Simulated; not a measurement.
# K2Se4Nb2, PBE with spin-orbit coupling: a self-consistent calculation at fixed positions

Program: an electronic-structure code (development build), plane waves with its own PAW datasets. The cell is strained, with displaced atoms. It was generated, and needn't be a real material.

## Input

Lengths are in Å, energies in eV and positions fractional. Keys for the starting density, mixing and convergence are left out.

```yaml
crystal:
  lattice:
    - [3.771918, -0.04467, -0.013013]
    - [-1.924644, 2.908092, -0.082525]
    - [-0.06372, -0.503392, 17.054474]
  atoms:
    - { symbol: K, position: [0.989862, 0.063067, 0.99265] }
    - { symbol: K, position: [0.991721, 0.004326, 0.492272] }
    - { symbol: Se, position: [0.408756, 0.69288, 0.152949] }
    - { symbol: Se, position: [0.661499, 0.346713, 0.647481] }
    - { symbol: Se, position: [0.35032, 0.652174, 0.345329] }
    - { symbol: Se, position: [0.666827, 0.363309, 0.841655] }
    - { symbol: Nb, position: [0.059722, 0.948421, 0.254987], spin: 1, spin_axis: [-0.00373, -0.0295, 0.99956] }
    - { symbol: Nb, position: [0.985149, 0.985732, 0.760926], spin: 1, spin_axis: [-0.00373, -0.0295, 0.99956] }
kpoints:
  mp_grid: { grid: [6, 6, 1], shift: [0.5, 0.5, 0.5] }
magnetization:
  noncollinear: true
  spin_orbit: true
scf:
  occupations: { method: fermi_dirac }
hamiltonian:
  pseudopotentials: { kind: paw_fr }
  xc: pbe
basis:
  ecutwfc: 420
```

## Result

- Free energy: -34065.1313 eV per cell, -4258.1414 eV per atom (its zero depends on the PAW datasets)
- Energy extrapolated to zero smearing: -34065.1227 eV per cell
- Valence electrons: 108
- k-points at the start of the run: 36
- Spin: spinor wavefunctions, with every site's spin moment under 0.01 μB

Electrons near each atom are the smooth valence density's integral over a sphere (radii in Å: K 1.40, Se 1.40, Nb 1.40). The spheres may overlap, only waves up to 11 Å⁻¹ are summed, and the values aren't ionic charges.

| Atom | Electrons |
|---|---|
| K 1 | 7.88 |
| K 2 | 7.87 |
| Se 3 | 15.10 |
| Se 4 | 15.03 |
| Se 5 | 15.31 |
| Se 6 | 15.45 |
| Nb 7 | 11.39 |
| Nb 8 | 11.47 |

Long-wave Fourier components of the smooth valence density, as its integral over the cell times exp(-iG·r), in electrons:

| h k l | d, Å | Re | Im |
|---|---|---|---|
| 0 0 1 | 17.030 | -0.27 | -0.16 |
| 0 0 2 | 8.515 | -28.6 | 3.03 |
| 0 0 3 | 5.677 | -1.79 | 0.55 |
| 0 0 4 | 4.258 | -9.17 | -4.34 |
| 0 0 5 | 3.406 | 4.76 | -0.14 |
| 1 -1 0 | 3.193 | 8.63 | -1.11 |
| 1 -1 1 | 3.153 | 31.4 | 2.64 |
| 1 -1 -1 | 3.123 | -29.0 | 2.81 |
| 1 0 0 | 3.119 | -3.42 | 2.74 |
| 1 0 -1 | 3.090 | 30.3 | -2.73 |
| 1 0 1 | 3.047 | -31.8 | 5.52 |
| 1 -1 2 | 3.016 | 2.66 | 8.54 |
| 1 0 -2 | 2.967 | 3.50 | -4.15 |
| 1 -1 -2 | 2.964 | 2.22 | 4.51 |

This state isn't known to be the ground state.
